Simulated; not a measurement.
# Sr2Ag2, r2SCAN with spin-orbit coupling: a self-consistent calculation at fixed positions

Program: an electronic-structure code (development build), plane waves with its own PAW datasets. The cell is a known structure type with other elements put in, then strained and with its atoms displaced. It was generated, and needn't be a real material.

## Input

Lengths are in Å, energies in eV and positions fractional. Keys for the starting density, mixing and convergence are left out.

```yaml
crystal:
  lattice:
    - [4.583279, -0.190885, 0.033865]
    - [2.5192, -5.719972, -0.095151]
    - [-0.030231, -0.083932, -4.431466]
  atoms:
    - { symbol: Sr, position: [0.125097, 0.741276, 0.756676] }
    - { symbol: Sr, position: [0.879425, 0.260417, 0.262702] }
    - { symbol: Ag, position: [0.414663, 0.155232, 0.747429] }
    - { symbol: Ag, position: [0.588655, 0.833518, 0.255524] }
kpoints:
  mp_grid: { grid: [5, 3, 4], shift: [0.5, 0.0, 0.0] }
magnetization:
  noncollinear: true
  spin_orbit: true
scf:
  occupations: { method: fermi_dirac }
hamiltonian:
  pseudopotentials: { kind: paw_fr }
  xc: r2scan
basis:
  ecutwfc: 500
```

## Result

- Free energy: -22294.8283 eV per cell, -5573.7071 eV per atom (its zero depends on the PAW datasets)
- Energy extrapolated to zero smearing: -22294.7902 eV per cell
- Valence electrons: 58
- k-points at the start of the run: 31
- Spin: spinor wavefunctions, with every site's spin moment under 0.01 μB

Electrons near each atom are the smooth valence density's integral over a sphere (radii in Å: Sr 1.40, Ag 1.40). The spheres may overlap, only waves up to 11 Å⁻¹ are summed, and the values aren't ionic charges.

| Atom | Electrons |
|---|---|
| Sr 1 | 8.05 |
| Sr 2 | 8.05 |
| Ag 3 | 18.15 |
| Ag 4 | 18.15 |

Long-wave Fourier components of the smooth valence density, as its integral over the cell times exp(-iG·r), in electrons:

| h k l | d, Å | Re | Im |
|---|---|---|---|
| 0 1 0 | 5.607 | 16.9 | 0.64 |
| 0 0 1 | 4.428 | -1.06 | 0.03 |
| 1 1 0 | 4.361 | -19.3 | -0.86 |
| 1 0 0 | 4.116 | -17.0 | 0.14 |
| 0 1 1 | 3.545 | 12.6 | 1.34 |
| 0 1 -1 | 3.410 | -13.2 | -0.47 |
| 1 1 -1 | 3.108 | 19.3 | 0.71 |
| 1 1 1 | 3.107 | -18.3 | 0.41 |
| 1 0 -1 | 3.060 | -19.5 | -0.30 |
| 1 2 0 | 3.018 | -9.76 | 0.04 |
| 1 0 1 | 2.971 | 19.8 | -0.73 |
| 0 2 0 | 2.804 | -19.0 | -0.66 |
| 1 -1 0 | 2.784 | -6.53 | 0.07 |
| 1 2 1 | 2.519 | -25.8 | -0.74 |

This state isn't known to be the ground state.
